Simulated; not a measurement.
# Sm2Cl6, r2SCAN +U: a self-consistent calculation at fixed positions

Program: an electronic-structure code (development build), plane waves with its own PAW datasets. The cell is a known structure type with other elements put in, at an estimated volume. It was generated, and needn't be a real material.

## Input

Lengths are in Å, energies in eV and positions fractional. Keys for the starting density, mixing and convergence are left out.

```yaml
crystal:
  lattice:
    - [6.4664974, 0.0, 0.0]
    - [3.2332487, -5.66329336, 0.0]
    - [2.10010318, 0.0, -6.10259865]
  atoms:
    - { symbol: Sm, position: [0.1666, 0.6668, 0.0], spin: 5.0 }
    - { symbol: Sm, position: [0.8334, 0.3332, 0.0], spin: -5.0 }
    - { symbol: Cl, position: [0.2309, 0.0, 0.7538] }
    - { symbol: Cl, position: [0.7691, 0.0, 0.2462] }
    - { symbol: Cl, position: [0.928, 0.6508, 0.7579] }
    - { symbol: Cl, position: [0.4212, 0.6508, 0.2421] }
    - { symbol: Cl, position: [0.072, 0.3492, 0.2421] }
    - { symbol: Cl, position: [0.5788, 0.3492, 0.7579] }
kpoints:
  mp_grid: { grid: [4, 3, 3], shift: [0.5, 0.5, 0.0] }
magnetization:
  spin_polarized: true
scf:
  occupations: { method: fermi_dirac, width: 0.0111 }
hamiltonian:
  pseudopotentials: { kind: paw }
  xc: r2scan
  hubbard:
    projectors: all-electron-ortho-atomic
    sites: [{ species: Sm, l: f, u_eff: 6.78 }]
basis:
  ecutwfc: 500
```

## Result

- Free energy: -23034.8766 eV per cell, -2879.3596 eV per atom (its zero depends on the PAW datasets)
- Energy extrapolated to zero smearing: -23034.8766 eV per cell
- Valence electrons: 74
- k-points at the start of the run: 18
- Spin: collinear
- Total spin moment of the cell: about 0.0 μB

Electrons near each atom are the smooth valence density's integral over a sphere (radii in Å: Sm 1.40, Cl 1.28). The spheres may overlap, only waves up to 11 Å⁻¹ are summed, and the values aren't ionic charges. The spin moments are the program's own, from other spheres that don't overlap.

| Atom | Electrons | Spin moment, μB |
|---|---|---|
| Sm 1 | 13.69 | 4.96 |
| Sm 2 | 13.69 | -4.96 |
| Cl 3 | 6.31 | 0.00 |
| Cl 4 | 6.31 | 0.00 |
| Cl 5 | 6.32 | 0.00 |
| Cl 6 | 6.32 | 0.00 |
| Cl 7 | 6.32 | 0.00 |
| Cl 8 | 6.32 | 0.00 |

Long-wave Fourier components of the smooth valence density, as the integral over the cell of the density times exp(-iG·r), in electrons:

| h k l | d, Å | Re | Im |
|---|---|---|---|
| 0 0 1 | 6.103 | 27.7 | 0.00 |
| 0 1 0 | 5.663 | -14.7 | 0.00 |
| 1 0 0 | 5.381 | 14.1 | 0.00 |
| 1 1 0 | 5.381 | 14.1 | 0.00 |
| 1 0 1 | 4.770 | 12.8 | 0.00 |
| 1 1 1 | 4.770 | 12.8 | 0.00 |
| 0 1 1 | 4.151 | -11.3 | 0.00 |
| 0 1 -1 | 4.151 | -11.3 | 0.00 |
| 1 0 -1 | 3.562 | 9.23 | 0.00 |
| 1 1 -1 | 3.562 | 9.23 | 0.00 |
| 1 2 0 | 3.212 | -17.6 | 0.00 |
| 1 -1 0 | 3.212 | -17.6 | 0.00 |
| 2 1 1 | 3.179 | 18.2 | 0.00 |
| 1 2 1 | 3.067 | 4.07 | 0.00 |

This state isn't known to be the ground state. An open f shell has many self-consistent states, and a run often ends in a higher one.
